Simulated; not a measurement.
# Ni2Na2F6, r2SCAN: a self-consistent calculation at fixed positions

Program: an electronic-structure code (development build), plane waves with its own PAW datasets. The cell is a slab in vacuum. It was generated, and needn't be a real material.

## Input

Lengths are in Å, energies in eV and positions fractional. Keys for the starting density, mixing and convergence are left out.

```yaml
crystal:
  lattice:
    - [7.779042, 0.0, 0.0]
    - [1.70502, -6.301744, 0.0]
    - [0.0, 0.0, 11.672712]
  atoms:
    - { symbol: Ni, position: [0.022064, 0.055413, 0.029455] }
    - { symbol: Ni, position: [0.588917, 0.165817, 0.1104] }
    - { symbol: Na, position: [0.765309, 0.548864, 0.024826] }
    - { symbol: Na, position: [0.254586, 0.551427, 0.044201] }
    - { symbol: F, position: [0.787947, 0.192311, 0.03756] }
    - { symbol: F, position: [0.268055, 0.894159, 0.024049] }
    - { symbol: F, position: [0.944068, 0.801904, 0.013777] }
    - { symbol: F, position: [0.526826, 0.488575, 0.155346] }
    - { symbol: F, position: [0.077003, 0.316733, 0.039598] }
    - { symbol: F, position: [0.588961, 0.899014, 0.115106] }
kpoints:
  mp_grid: { grid: [3, 3, 1], shift: [0.0, 0.0, 0.0] }
magnetization:
  spin_polarized: false
scf:
  occupations: { method: gaussian, width: 0.1137 }
  lower_state_search: "off"
hamiltonian:
  pseudopotentials: { kind: paw }
  xc: r2scan
basis:
  ecutwfc: 500
```

## Result

- Free energy: -19527.3357 eV per cell, -1952.7336 eV per atom (its zero depends on the PAW datasets)
- Energy extrapolated to zero smearing: -19527.3277 eV per cell
- Valence electrons: 96
- k-points at the start of the run: 5
- Spin: not polarised

Electrons near each atom are the smooth valence density's integral over a sphere (radii in Å: Ni 1.38, Na 1.40, F 0.96). The spheres may overlap, only waves up to 11 Å⁻¹ are summed, and the values aren't ionic charges.

| Atom | Electrons |
|---|---|
| Ni 1 | 18.04 |
| Ni 2 | 17.89 |
| Na 3 | 8.18 |
| Na 4 | 8.22 |
| F 5 | 6.79 |
| F 6 | 6.67 |
| F 7 | 6.69 |
| F 8 | 6.66 |
| F 9 | 6.72 |
| F 10 | 6.71 |

Long-wave Fourier components of the smooth valence density, as the integral over the cell of the density times exp(-iG·r), in electrons:

| h k l | d, Å | Re | Im |
|---|---|---|---|
| 0 0 1 | 11.673 | 83.9 | -33.6 |
| 1 0 0 | 7.509 | 3.74 | 10.3 |
| 1 0 1 | 6.315 | 18.3 | 19.9 |
| 1 0 -1 | 6.315 | 3.26 | -6.15 |
| 0 1 0 | 6.302 | 14.5 | -13.0 |
| 0 0 2 | 5.836 | 55.7 | -50.9 |
| 1 1 0 | 5.601 | 19.1 | 5.18 |
| 0 1 1 | 5.545 | 5.62 | -13.7 |
| 0 1 -1 | 5.545 | 22.3 | -6.62 |
| 1 1 1 | 5.050 | 24.5 | -3.10 |
| 1 1 -1 | 5.050 | 9.34 | 7.03 |
| 1 0 2 | 4.608 | 35.7 | 13.5 |
| 1 0 -2 | 4.608 | 15.9 | -15.3 |
| 1 -1 0 | 4.305 | -0.65 | 0.72 |

This state isn't known to be the ground state. Spin polarisation was switched off, and a magnetic state may lie much lower.
